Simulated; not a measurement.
# Ir3NIn, r2SCAN with spin-orbit coupling: a self-consistent calculation at fixed positions

Program: an electronic-structure code (development build), plane waves with its own PAW datasets. The cell is a known structure type with other elements put in, then strained and with its atoms displaced. It was generated, and needn't be a real material.

## Input

Lengths are in Å, energies in eV and positions fractional. Keys for the starting density, mixing and convergence are left out.

```yaml
crystal:
  lattice:
    - [4.052409, -0.025124, 0.047455]
    - [-0.025124, 4.135955, 0.076536]
    - [0.047455, 0.076536, 4.329737]
  atoms:
    - { symbol: Ir, position: [0.48895, 0.508622, 0.9867], spin: 1, spin_axis: [0.01096, 0.01767, 0.99978] }
    - { symbol: Ir, position: [0.987536, 0.510314, 0.485054], spin: 1, spin_axis: [0.01096, 0.01767, 0.99978] }
    - { symbol: Ir, position: [0.511362, 0.024657, 0.528505], spin: 1, spin_axis: [0.01096, 0.01767, 0.99978] }
    - { symbol: "N", position: [0.501173, 0.485956, 0.505445] }
    - { symbol: In, position: [0.012171, 0.972705, 0.017936] }
kpoints:
  mp_grid: { grid: [5, 4, 4], shift: [0.5, 0.5, 0.0] }
magnetization:
  noncollinear: true
  spin_orbit: true
scf:
  occupations: { method: methfessel_paxton, width: 0.0668 }
hamiltonian:
  pseudopotentials: { kind: paw_fr }
  xc: r2scan
basis:
  ecutwfc: 500
```

## Result

- Free energy: -41755.8123 eV per cell, -8351.1625 eV per atom (its zero depends on the PAW datasets)
- Energy extrapolated to zero smearing: -41755.8124 eV per cell
- Valence electrons: 69
- k-points at the start of the run: 80
- Spin: spinor wavefunctions, with every site's spin moment under 0.01 μB

Electrons near each atom are the smooth valence density's integral over a sphere (radii in Å: Ir 1.40, N 1.02, In 1.40). The spheres may overlap, only waves up to 11 Å⁻¹ are summed, and the values aren't ionic charges.

| Atom | Electrons |
|---|---|
| Ir 1 | 16.05 |
| Ir 2 | 16.21 |
| Ir 3 | 16.22 |
| N 4 | 5.24 |
| In 5 | 11.53 |

Long-wave Fourier components of the smooth valence density, as its integral over the cell times exp(-iG·r), in electrons:

| h k l | d, Å | Re | Im |
|---|---|---|---|
| 0 0 1 | 4.327 | -7.04 | 1.23 |
| 0 1 0 | 4.134 | -7.32 | 0.83 |
| 1 0 0 | 4.051 | -7.02 | 0.32 |
| 0 1 1 | 3.045 | 1.26 | 4.00 |
| 1 0 1 | 2.992 | 0.53 | -7.30 |
| 0 1 -1 | 2.936 | 0.35 | 2.06 |
| 1 0 -1 | 2.924 | 0.65 | 1.69 |
| 1 -1 0 | 2.912 | 0.56 | -3.14 |
| 1 1 0 | 2.875 | 0.94 | 3.14 |
| 1 1 1 | 2.442 | 26.2 | -1.72 |
| 1 -1 -1 | 2.426 | 26.3 | 2.09 |
| 1 -1 1 | 2.406 | 25.6 | 0.93 |
| 1 1 -1 | 2.350 | 25.4 | -0.59 |
| 0 0 2 | 2.163 | 26.5 | -1.27 |

This state isn't known to be the ground state.
